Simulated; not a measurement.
# PbCs2Cl6, r2SCAN: a self-consistent calculation at fixed positions

Program: an electronic-structure code (development build), plane waves with its own PAW datasets. The cell is strained, with displaced atoms. It was generated, and needn't be a real material.

## Input

Lengths are in Å, energies in eV and positions fractional. Keys for the starting density, mixing and convergence are left out.

```yaml
crystal:
  lattice:
    - [-0.027382, 5.298833, 5.191937]
    - [5.064407, -0.014068, 5.178623]
    - [5.085853, 5.306966, -0.035515]
  atoms:
    - { symbol: Pb, position: [0.01581, 0.974259, 0.02165] }
    - { symbol: Cs, position: [0.245246, 0.259742, 0.250395] }
    - { symbol: Cs, position: [0.747939, 0.769738, 0.726883] }
    - { symbol: Cl, position: [0.770477, 0.224321, 0.255137] }
    - { symbol: Cl, position: [0.2537, 0.752194, 0.23853] }
    - { symbol: Cl, position: [0.243623, 0.752131, 0.768582] }
    - { symbol: Cl, position: [0.752567, 0.248231, 0.781839] }
    - { symbol: Cl, position: [0.217197, 0.233058, 0.76686] }
    - { symbol: Cl, position: [0.733596, 0.771, 0.24997] }
kpoints:
  mp_grid: { grid: [3, 3, 3], shift: [0.5, 0.5, 0.0] }
magnetization:
  spin_polarized: false
scf:
  occupations: { method: gaussian, width: 0.0696 }
  lower_state_search: "off"
hamiltonian:
  pseudopotentials: { kind: paw }
  xc: r2scan
basis:
  ecutwfc: 500
```

## Result

- Free energy: -29807.8595 eV per cell, -3311.9844 eV per atom (its zero depends on the PAW datasets)
- Energy extrapolated to zero smearing: -29807.8595 eV per cell
- Valence electrons: 74
- k-points at the start of the run: 14
- Spin: not polarised

Electrons near each atom are the smooth valence density's integral over a sphere (radii in Å: Pb 1.40, Cs 1.40, Cl 1.28). The spheres may overlap, only waves up to 11 Å⁻¹ are summed, and the values aren't ionic charges.

| Atom | Electrons |
|---|---|
| Pb 1 | 12.08 |
| Cs 2 | 6.68 |
| Cs 3 | 6.68 |
| Cl 4 | 6.23 |
| Cl 5 | 6.25 |
| Cl 6 | 6.24 |
| Cl 7 | 6.20 |
| Cl 8 | 6.26 |
| Cl 9 | 6.20 |

Long-wave Fourier components of the smooth valence density, as the integral over the cell of the density times exp(-iG·r), in electrons:

| h k l | d, Å | Re | Im |
|---|---|---|---|
| 0 0 1 | 6.028 | 13.1 | -1.72 |
| 1 0 0 | 6.016 | 13.1 | -0.94 |
| 0 1 0 | 5.994 | 14.3 | 1.74 |
| 1 1 1 | 5.973 | 15.2 | -0.78 |
| 1 0 1 | 5.310 | 9.85 | -2.92 |
| 1 1 0 | 5.203 | 10.4 | 0.05 |
| 0 1 1 | 5.089 | 10.0 | -0.93 |
| 0 1 -1 | 3.724 | 7.86 | 1.65 |
| 2 1 1 | 3.708 | 8.55 | -3.36 |
| 1 -1 0 | 3.676 | 7.87 | 1.33 |
| 1 1 2 | 3.672 | 8.38 | 1.42 |
| 1 0 -1 | 3.655 | 8.32 | -1.79 |
| 1 2 1 | 3.621 | 8.30 | -1.65 |
| 1 0 2 | 3.189 | 6.61 | -2.37 |

This state isn't known to be the ground state.
